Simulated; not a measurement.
# Mg2Ge2Cs, r2SCAN: a self-consistent calculation at fixed positions

Program: an electronic-structure code (development build), plane waves with its own PAW datasets. The cell is a known structure type with other elements put in, at an estimated volume. It was generated, and needn't be a real material.

## Input

Lengths are in Å, energies in eV and positions fractional. Keys for the starting density, mixing and convergence are left out.

```yaml
crystal:
  lattice:
    - [0.0, 4.721617, 0.0]
    - [4.721617, 0.0, 0.0]
    - [2.360808, 2.360808, -5.727614]
  atoms:
    - { symbol: Mg, position: [0.75, 0.25, 0.5] }
    - { symbol: Mg, position: [0.25, 0.75, 0.5] }
    - { symbol: Ge, position: [0.386, 0.386, 0.228] }
    - { symbol: Ge, position: [0.614, 0.614, 0.772] }
    - { symbol: Cs, position: [0.0, 0.0, 0.0] }
kpoints:
  mp_grid: { grid: [4, 4, 3], shift: [0.5, 0.5, 0.5] }
magnetization:
  spin_polarized: false
scf:
  occupations: { method: fermi_dirac }
  lower_state_search: "off"
hamiltonian:
  pseudopotentials: { kind: paw }
  xc: r2scan
basis:
  ecutwfc: 500
```

## Result

- Free energy: -18145.1864 eV per cell, -3629.0373 eV per atom (its zero depends on the PAW datasets)
- Energy extrapolated to zero smearing: -18145.1438 eV per cell
- Valence electrons: 57
- k-points at the start of the run: 16
- Spin: not polarised

Electrons near each atom are the smooth valence density's integral over a sphere (radii in Å: Mg 1.40, Ge 1.40, Cs 1.40). The spheres may overlap, only waves up to 11 Å⁻¹ are summed, and the values aren't ionic charges.

| Atom | Electrons |
|---|---|
| Mg 1 | 8.89 |
| Mg 2 | 8.89 |
| Ge 3 | 12.92 |
| Ge 4 | 12.92 |
| Cs 5 | 6.75 |

Long-wave Fourier components of the smooth valence density, as its integral over the cell times exp(-iG·r), in electrons:

| h k l | d, Å | Re | Im |
|---|---|---|---|
| 0 0 1 | 5.728 | -7.71 | 0.00 |
| 0 1 1 | 4.365 | -12.3 | 0.00 |
| 1 0 1 | 4.365 | -12.3 | 0.00 |
| 0 1 0 | 4.365 | -12.3 | 0.00 |
| 1 0 0 | 4.365 | -12.3 | 0.00 |
| 1 -1 0 | 3.339 | 9.32 | 0.00 |
| 1 1 1 | 3.339 | 9.34 | 0.00 |
| 0 1 2 | 2.969 | 13.6 | 0.00 |
| 1 0 2 | 2.969 | 13.6 | 0.00 |
| 0 1 -1 | 2.969 | 13.6 | 0.00 |
| 1 0 -1 | 2.969 | 13.6 | 0.00 |
| 1 1 2 | 2.884 | 19.2 | 0.00 |
| 1 -1 1 | 2.884 | 19.2 | 0.00 |
| 1 -1 -1 | 2.884 | 19.2 | 0.00 |

This state isn't known to be the ground state.
